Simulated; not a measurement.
# Au2Sr2Sb2, a composed functional: a self-consistent calculation at fixed positions

Program: an electronic-structure code (development build), plane waves with its own PAW datasets. The cell is strained, with displaced atoms. It was generated, and needn't be a real material.

## Input

Lengths are in Å, energies in eV and positions fractional. Keys for the starting density, mixing and convergence are left out.

```yaml
crystal:
  lattice:
    - [2.362241, 4.046234, 0.003518]
    - [-2.270223, 3.993108, 0.007041]
    - [-0.006558, 0.011348, 8.701971]
  atoms:
    - { symbol: Au, position: [0.966154, 0.030426, 0.993603] }
    - { symbol: Au, position: [0.039675, 0.977551, 0.498317] }
    - { symbol: Sr, position: [0.299036, 0.373911, 0.212337] }
    - { symbol: Sr, position: [0.682739, 0.669902, 0.756619] }
    - { symbol: Sb, position: [0.314409, 0.398169, 0.750024] }
    - { symbol: Sb, position: [0.627468, 0.74365, 0.241396] }
kpoints:
  mp_grid: { grid: [5, 5, 2], shift: [0.5, 0.5, 0.5] }
magnetization:
  spin_polarized: false
scf:
  occupations: { method: fermi_dirac }
  lower_state_search: "off"
hamiltonian:
  pseudopotentials: { kind: paw }
  xc: { exchange: { slater: 0.4, rpbe: 0.6 }, correlation: pbe }
basis:
  ecutwfc: 420
```

## Result

- Free energy: -45807.0116 eV per cell, -7634.5019 eV per atom (its zero depends on the PAW datasets)
- Energy extrapolated to zero smearing: -45806.9682 eV per cell
- Valence electrons: 88
- k-points at the start of the run: 25
- Spin: not polarised

Electrons near each atom are the smooth valence density's integral over a sphere (radii in Å: Au 1.40, Sr 1.40, Sb 1.40). The spheres may overlap, only waves up to 11 Å⁻¹ are summed, and the values aren't ionic charges.

| Atom | Electrons |
|---|---|
| Au 1 | 17.70 |
| Au 2 | 17.63 |
| Sr 3 | 8.40 |
| Sr 4 | 8.41 |
| Sb 5 | 13.30 |
| Sb 6 | 13.28 |

Long-wave Fourier components of the smooth valence density, as the integral over the cell of the density times exp(-iG·r), in electrons:

| h k l | d, Å | Re | Im |
|---|---|---|---|
| 0 0 1 | 8.702 | 3.20 | 0.79 |
| 0 0 2 | 4.351 | -5.38 | -2.19 |
| 1 0 0 | 4.053 | 11.8 | -2.96 |
| 1 1 0 | 4.019 | 12.1 | 1.97 |
| 0 1 0 | 3.974 | 11.9 | 4.62 |
| 1 0 -1 | 3.674 | -7.05 | 2.74 |
| 1 0 1 | 3.674 | 5.47 | 8.46 |
| 1 1 1 | 3.652 | -9.11 | 6.59 |
| 1 1 -1 | 3.645 | 6.95 | -1.90 |
| 0 1 1 | 3.618 | 6.41 | -10.9 |
| 0 1 -1 | 3.611 | -8.79 | 1.63 |
| 1 0 -2 | 2.966 | 36.9 | -1.23 |
| 1 0 2 | 2.966 | 33.3 | 3.41 |
| 1 1 2 | 2.956 | 37.1 | -0.61 |

This state isn't known to be the ground state.
